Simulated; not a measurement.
# Ba2F2Zn2Sb2, r2SCAN: a self-consistent calculation at fixed positions

Program: an electronic-structure code (development build), plane waves with its own PAW datasets. The cell is strained, with displaced atoms. It was generated, and needn't be a real material.

## Input

Lengths are in Å, energies in eV and positions fractional. Keys for the starting density, mixing and convergence are left out.

```yaml
crystal:
  lattice:
    - [4.402528, 0.038143, -0.021026]
    - [0.038143, 4.467346, -0.05499]
    - [-0.046325, -0.121158, 9.840255]
  atoms:
    - { symbol: Ba, position: [0.75454, 0.745605, 0.349318] }
    - { symbol: Ba, position: [0.252851, 0.241331, 0.649021] }
    - { symbol: F, position: [0.249307, 0.742973, 0.501959] }
    - { symbol: F, position: [0.755887, 0.243351, 0.500691] }
    - { symbol: Zn, position: [0.254903, 0.7502, 0.99639] }
    - { symbol: Zn, position: [0.744647, 0.254268, 0.007117] }
    - { symbol: Sb, position: [0.236299, 0.248508, 0.17191] }
    - { symbol: Sb, position: [0.757304, 0.747282, 0.828845] }
kpoints:
  mp_grid: { grid: [4, 4, 2], shift: [0.0, 0.5, 0.5] }
magnetization:
  spin_polarized: false
scf:
  occupations: { method: fermi_dirac }
  lower_state_search: "off"
hamiltonian:
  pseudopotentials: { kind: paw }
  xc: r2scan
basis:
  ecutwfc: 500
```

## Result

- Free energy: -33208.2167 eV per cell, -4151.0271 eV per atom (its zero depends on the PAW datasets)
- Energy extrapolated to zero smearing: -33208.2135 eV per cell
- Valence electrons: 88
- k-points at the start of the run: 16
- Spin: not polarised

Electrons near each atom are the smooth valence density's integral over a sphere (radii in Å: Ba 1.40, F 0.96, Zn 1.40, Sb 1.40). The spheres may overlap, only waves up to 11 Å⁻¹ are summed, and the values aren't ionic charges.

| Atom | Electrons |
|---|---|
| Ba 1 | 7.34 |
| Ba 2 | 7.34 |
| F 3 | 6.73 |
| F 4 | 6.73 |
| Zn 5 | 11.13 |
| Zn 6 | 11.13 |
| Sb 7 | 13.23 |
| Sb 8 | 13.22 |

Long-wave Fourier components of the smooth valence density, as its integral over the cell times exp(-iG·r), in electrons:

| h k l | d, Å | Re | Im |
|---|---|---|---|
| 0 0 1 | 9.838 | 12.3 | -0.22 |
| 0 0 2 | 4.919 | 16.2 | -0.64 |
| 0 1 0 | 4.466 | -0.22 | 0.00 |
| 1 0 0 | 4.402 | 1.21 | 0.02 |
| 0 1 -1 | 4.104 | 11.4 | 0.00 |
| 1 0 -1 | 4.032 | 10.0 | 0.69 |
| 0 1 1 | 4.029 | -12.0 | 0.20 |
| 1 0 1 | 4.004 | -10.5 | -0.47 |
| 0 1 -2 | 3.348 | 24.9 | 0.54 |
| 1 0 -2 | 3.295 | 21.5 | 0.09 |
| 0 0 3 | 3.279 | -5.56 | -0.03 |
| 0 1 2 | 3.267 | -24.7 | -0.47 |
| 1 0 2 | 3.265 | -23.3 | -0.17 |
| 1 1 0 | 3.162 | 2.67 | -0.67 |

This state isn't known to be the ground state.
